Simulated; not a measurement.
# I2Hg, HSE06: a self-consistent calculation at fixed positions

Program: an electronic-structure code (development build), plane waves with its own PAW datasets. The cell is a known structure type with other elements put in, at an estimated volume. It was generated, and needn't be a real material.

## Input

Lengths are in Å, energies in eV and positions fractional. Keys for the starting density, mixing and convergence are left out.

```yaml
crystal:
  lattice:
    - [0.0, 4.346032, 0.0]
    - [4.346032, 0.0, 0.0]
    - [2.173016, 2.173016, -7.859075]
  atoms:
    - { symbol: I, position: [0.37, 0.37, 0.26] }
    - { symbol: I, position: [0.63, 0.63, 0.74] }
    - { symbol: Hg, position: [0.0, 0.0, 0.0] }
kpoints:
  mp_grid: { grid: [3, 3, 1], shift: [0, 0, 0] }
magnetization:
  spin_polarized: false
scf:
  occupations: { method: methfessel_paxton, width: 0.0335 }
hamiltonian:
  pseudopotentials: { kind: paw }
  xc: hse06
basis:
  ecutwfc: 420
```

## Result

The hybrid ran on the mesh above. Its free energy and density were then corrected to a 4×4×3 mesh, by adding the change that a PBE run showed between the two meshes.

- Free energy: -28850.5259 eV per cell, -9616.8420 eV per atom (its zero depends on the PAW datasets)
- Valence electrons: 54
- k-points at the start of the run: 4
- Spin: not polarised

Electrons near each atom are the smooth valence density's integral over a sphere (radii in Å: I 1.40, Hg 1.40). The spheres may overlap, only waves up to 11 Å⁻¹ are summed, and the values aren't ionic charges.

| Atom | Electrons |
|---|---|
| I 1 | 14.96 |
| I 2 | 14.96 |
| Hg 3 | 18.16 |

Long-wave Fourier components of the smooth valence density, as its integral over the cell times exp(-iG·r), in electrons:

| h k l | d, Å | Re | Im |
|---|---|---|---|
| 0 0 1 | 7.859 | 16.4 | 0.00 |
| 0 1 0 | 4.189 | -2.14 | 0.00 |
| 0 1 1 | 4.189 | -2.14 | 0.00 |
| 1 0 0 | 4.189 | -2.14 | 0.00 |
| 1 0 1 | 4.189 | -2.14 | 0.00 |
| 0 0 2 | 3.929 | -9.46 | 0.00 |
| 0 1 2 | 3.345 | 30.4 | 0.00 |
| 0 1 -1 | 3.345 | 30.4 | 0.00 |
| 1 0 2 | 3.345 | 30.4 | 0.00 |
| 1 0 -1 | 3.345 | 30.4 | 0.00 |
| 1 1 1 | 3.073 | 33.2 | 0.00 |
| 1 -1 0 | 3.073 | 33.3 | 0.00 |
| 1 1 0 | 2.862 | 10.8 | 0.00 |
| 1 1 2 | 2.862 | 10.8 | 0.00 |

This state isn't known to be the ground state.
